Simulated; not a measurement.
# Y2TbK, r2SCAN: a self-consistent calculation at fixed positions

Program: an electronic-structure code (development build), plane waves with its own PAW datasets. The cell is a known structure type with other elements put in, at an estimated volume. It was generated, and needn't be a real material.

## Input

Lengths are in Å, energies in eV and positions fractional. Keys for the starting density, mixing and convergence are left out.

```yaml
crystal:
  lattice:
    - [4.317991, 0.0, 0.0]
    - [-2.158995, 3.739495, 0.0]
    - [-2.158995, 1.246498, 7.400316]
  atoms:
    - { symbol: "Y", position: [0.23718, 0.76282, 0.71154] }
    - { symbol: "Y", position: [0.76282, 0.23718, 0.28846] }
    - { symbol: Tb, position: [0.5, 0.5, 0.5] }
    - { symbol: K, position: [0.0, 0.0, 0.0] }
kpoints:
  mp_grid: { grid: [5, 5, 3], shift: [0.5, 0.5, 0.5] }
magnetization:
  spin_polarized: false
scf:
  occupations: { method: gaussian, width: 0.265 }
  lower_state_search: standard
hamiltonian:
  pseudopotentials: { kind: paw }
  xc: r2scan
basis:
  ecutwfc: 500
```

## Result

- Free energy: -19209.0349 eV per cell, -4802.2587 eV per atom (its zero depends on the PAW datasets)
- Energy extrapolated to zero smearing: -19208.8978 eV per cell
- Valence electrons: 50
- k-points at the start of the run: 24
- Spin: not polarised

Electrons near each atom are the smooth valence density's integral over a sphere (radii in Å: Y 1.40, Tb 1.40, K 1.40). The spheres may overlap, only waves up to 11 Å⁻¹ are summed, and the values aren't ionic charges.

| Atom | Electrons |
|---|---|
| Y 1 | 8.97 |
| Y 2 | 8.97 |
| Tb 3 | 17.16 |
| K 4 | 7.96 |

Long-wave Fourier components of the smooth valence density, as its integral over the cell times exp(-iG·r), in electrons:

| h k l | d, Å | Re | Im |
|---|---|---|---|
| 0 0 1 | 7.400 | -13.9 | 0.00 |
| 0 0 2 | 3.700 | 7.86 | 0.00 |
| 0 1 0 | 3.688 | -6.42 | 0.00 |
| 1 0 0 | 3.688 | -6.42 | 0.00 |
| 1 -1 -1 | 3.688 | -6.45 | 0.00 |
| 0 1 1 | 3.544 | 6.58 | 0.00 |
| 1 -1 0 | 3.544 | 6.57 | 0.00 |
| 1 0 -1 | 3.544 | 6.58 | 0.00 |
| 0 1 -1 | 3.101 | 26.9 | 0.00 |
| 1 0 1 | 3.101 | 26.9 | 0.00 |
| 1 -1 -2 | 3.101 | 26.9 | 0.00 |
| 0 1 2 | 2.860 | -2.36 | 0.00 |
| 1 -1 1 | 2.860 | -2.35 | 0.00 |
| 1 0 -2 | 2.860 | -2.36 | 0.00 |

This state isn't known to be the ground state.
